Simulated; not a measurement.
# Rb4O12N4, r2SCAN: a self-consistent calculation at fixed positions

Program: an electronic-structure code (development build), plane waves with its own PAW datasets. The cell is disordered. It was generated, and needn't be a real material.

## Input

Lengths are in Å, energies in eV and positions fractional. Keys for the starting density, mixing and convergence are left out.

```yaml
crystal:
  lattice:
    - [8.168423, 1.445083, -0.731398]
    - [0.359594, 5.504093, -1.527165]
    - [1.350292, 0.702323, 6.18054]
  atoms:
    - { symbol: Rb, position: [0.850697, 0.254701, 0.407468] }
    - { symbol: Rb, position: [0.79211, 0.674257, 0.014347] }
    - { symbol: Rb, position: [0.216299, 0.578693, 0.678059] }
    - { symbol: Rb, position: [0.548981, 0.932687, 0.615878] }
    - { symbol: O, position: [0.041596, 0.235076, 0.720576] }
    - { symbol: O, position: [0.22448, 0.201492, 0.134457] }
    - { symbol: O, position: [0.33116, 0.432619, 0.163833] }
    - { symbol: O, position: [0.218421, 0.057107, 0.796398] }
    - { symbol: O, position: [0.541018, 0.357043, 0.956748] }
    - { symbol: O, position: [0.189764, 0.175726, 0.409762] }
    - { symbol: O, position: [0.062751, 0.098077, 0.019642] }
    - { symbol: O, position: [0.316618, 0.869597, 0.365136] }
    - { symbol: O, position: [0.447138, 0.121525, 0.062968] }
    - { symbol: O, position: [0.587752, 0.125858, 0.246174] }
    - { symbol: O, position: [0.243469, 0.867168, 0.04826] }
    - { symbol: O, position: [0.449499, 0.648609, 0.147372] }
    - { symbol: "N", position: [0.514833, 0.447459, 0.376136] }
    - { symbol: "N", position: [0.555782, 0.471501, 0.708236] }
    - { symbol: "N", position: [0.927502, 0.698763, 0.497248] }
    - { symbol: "N", position: [0.116313, 0.823264, 0.329382] }
kpoints:
  mp_grid: { grid: [3, 4, 3], shift: [0.5, 0.5, 0.0] }
magnetization:
  spin_polarized: false
scf:
  occupations: { method: fermi_dirac }
  lower_state_search: "off"
hamiltonian:
  pseudopotentials: { kind: paw }
  xc: r2scan
basis:
  ecutwfc: 500
```

## Result

- Free energy: -21412.6233 eV per cell, -1070.6312 eV per atom (its zero depends on the PAW datasets)
- Energy extrapolated to zero smearing: -21412.4113 eV per cell
- Valence electrons: 128
- k-points at the start of the run: 18
- Spin: not polarised

Electrons near each atom are the smooth valence density's integral over a sphere (radii in Å: Rb 1.40, O 0.95, N 1.02). The spheres may overlap, only waves up to 11 Å⁻¹ are summed, and the values aren't ionic charges.

| Atom | Electrons |
|---|---|
| Rb 1 | 7.55 |
| Rb 2 | 7.46 |
| Rb 3 | 7.56 |
| Rb 4 | 7.52 |
| O 5 | 5.36 |
| O 6 | 5.34 |
| O 7 | 5.33 |
| O 8 | 5.32 |
| O 9 | 5.34 |
| O 10 | 5.30 |
| O 11 | 5.34 |
| O 12 | 5.36 |
| O 13 | 5.34 |
| O 14 | 5.38 |
| O 15 | 5.32 |
| O 16 | 5.35 |
| N 17 | 4.25 |
| N 18 | 4.34 |
| N 19 | 4.29 |
| N 20 | 4.20 |

Long-wave Fourier components of the smooth valence density, as the integral over the cell of the density times exp(-iG·r), in electrons:

| h k l | d, Å | Re | Im |
|---|---|---|---|
| 1 0 0 | 7.920 | -11.6 | -25.8 |
| 0 0 1 | 6.194 | 4.68 | -14.1 |
| 0 1 0 | 5.445 | 6.39 | -11.0 |
| 1 0 1 | 5.386 | -13.0 | 1.66 |
| 1 1 0 | 5.212 | 5.53 | -11.8 |
| 0 1 -1 | 4.521 | 3.79 | 0.95 |
| 1 0 -1 | 4.493 | -3.26 | -13.7 |
| 1 1 -1 | 4.098 | -5.22 | 3.72 |
| 1 -1 0 | 3.999 | 9.07 | -10.7 |
| 2 0 0 | 3.960 | 1.42 | -7.67 |
| 1 1 1 | 3.887 | 3.01 | -6.56 |
| 1 -1 1 | 3.774 | 9.05 | -9.15 |
| 0 1 1 | 3.762 | -0.05 | -8.10 |
| 2 1 0 | 3.732 | -14.6 | -19.4 |

This state isn't known to be the ground state.
